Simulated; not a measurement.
# BaCo2C2O7, PBEsol: a self-consistent calculation at fixed positions

Program: an electronic-structure code (development build), plane waves with its own PAW datasets. The cell is a crystal's, with a point defect. It was generated, and needn't be a real material.

## Input

Lengths are in Å, energies in eV and positions fractional. Keys for the starting density, mixing and convergence are left out.

```yaml
crystal:
  lattice:
    - [4.798685, -0.016718, 0.031461]
    - [-2.413821, 4.197211, -0.007144]
    - [0.058854, -2.777059, 7.499197]
  atoms:
    - { symbol: Ba, position: [0.994016, 0.000921, 0.002288] }
    - { symbol: Co, position: [0.210012, 0.361363, 0.500827] }
    - { symbol: Co, position: [0.852513, 0.670852, 0.494567] }
    - { symbol: C, position: [0.426242, 0.879709, 0.284921] }
    - { symbol: C, position: [0.566302, 0.125302, 0.729785] }
    - { symbol: O, position: [0.340181, 0.667324, 0.057925] }
    - { symbol: O, position: [0.625076, 0.257601, 0.937392] }
    - { symbol: O, position: [0.156936, 0.558361, 0.333725] }
    - { symbol: O, position: [0.459167, 0.188856, 0.356663] }
    - { symbol: O, position: [0.813343, 0.40555, 0.649678] }
    - { symbol: O, position: [0.228562, 0.097408, 0.676202] }
    - { symbol: O, position: [0.575055, 0.77823, 0.652267] }
kpoints:
  mp_grid: { grid: [5, 5, 3], shift: [0.0, 0.0, 0.5] }
magnetization:
  spin_polarized: false
scf:
  occupations: { method: fermi_dirac }
  lower_state_search: "off"
hamiltonian:
  pseudopotentials: { kind: paw }
  xc: pbesol
total_charge: -2
basis:
  ecutwfc: 420
```

## Result

- Free energy: -20442.9097 eV per cell, -1703.5758 eV per atom (its zero depends on the PAW datasets)
- Energy extrapolated to zero smearing: -20442.7532 eV per cell
- Valence electrons: 96
- k-points at the start of the run: 38
- Spin: not polarised

Electrons near each atom are the smooth valence density's integral over a sphere (radii in Å: Ba 1.40, Co 1.39, C 1.06, O 0.95). The spheres may overlap, only waves up to 11 Å⁻¹ are summed, and the values aren't ionic charges.

| Atom | Electrons |
|---|---|
| Ba 1 | 7.44 |
| Co 2 | 17.06 |
| Co 3 | 16.98 |
| C 4 | 4.16 |
| C 5 | 3.97 |
| O 6 | 5.56 |
| O 7 | 5.66 |
| O 8 | 5.66 |
| O 9 | 5.88 |
| O 10 | 5.66 |
| O 11 | 5.64 |
| O 12 | 5.69 |

Long-wave Fourier components of the smooth valence density, as its integral over the cell times exp(-iG·r), in electrons:

| h k l | d, Å | Re | Im |
|---|---|---|---|
| 0 0 1 | 7.504 | -30.1 | 4.63 |
| 0 1 -1 | 4.115 | 12.7 | -4.73 |
| 1 -1 0 | 4.099 | 4.36 | -4.11 |
| 1 0 0 | 4.092 | 2.07 | -6.52 |
| 0 1 0 | 3.931 | -11.6 | -2.66 |
| 1 -1 1 | 3.928 | -6.28 | 8.60 |
| 1 0 -1 | 3.878 | 1.10 | 3.74 |
| 0 0 2 | 3.752 | 25.3 | -2.83 |
| 1 0 1 | 3.362 | -18.9 | 2.05 |
| 0 1 -2 | 3.354 | -21.8 | 3.15 |
| 1 -1 -1 | 3.339 | -15.2 | 0.05 |
| 1 -1 2 | 3.076 | 23.5 | -3.97 |
| 0 1 1 | 3.073 | 21.4 | 3.63 |
| 1 0 -2 | 3.032 | 12.3 | 1.22 |

This state isn't known to be the ground state.
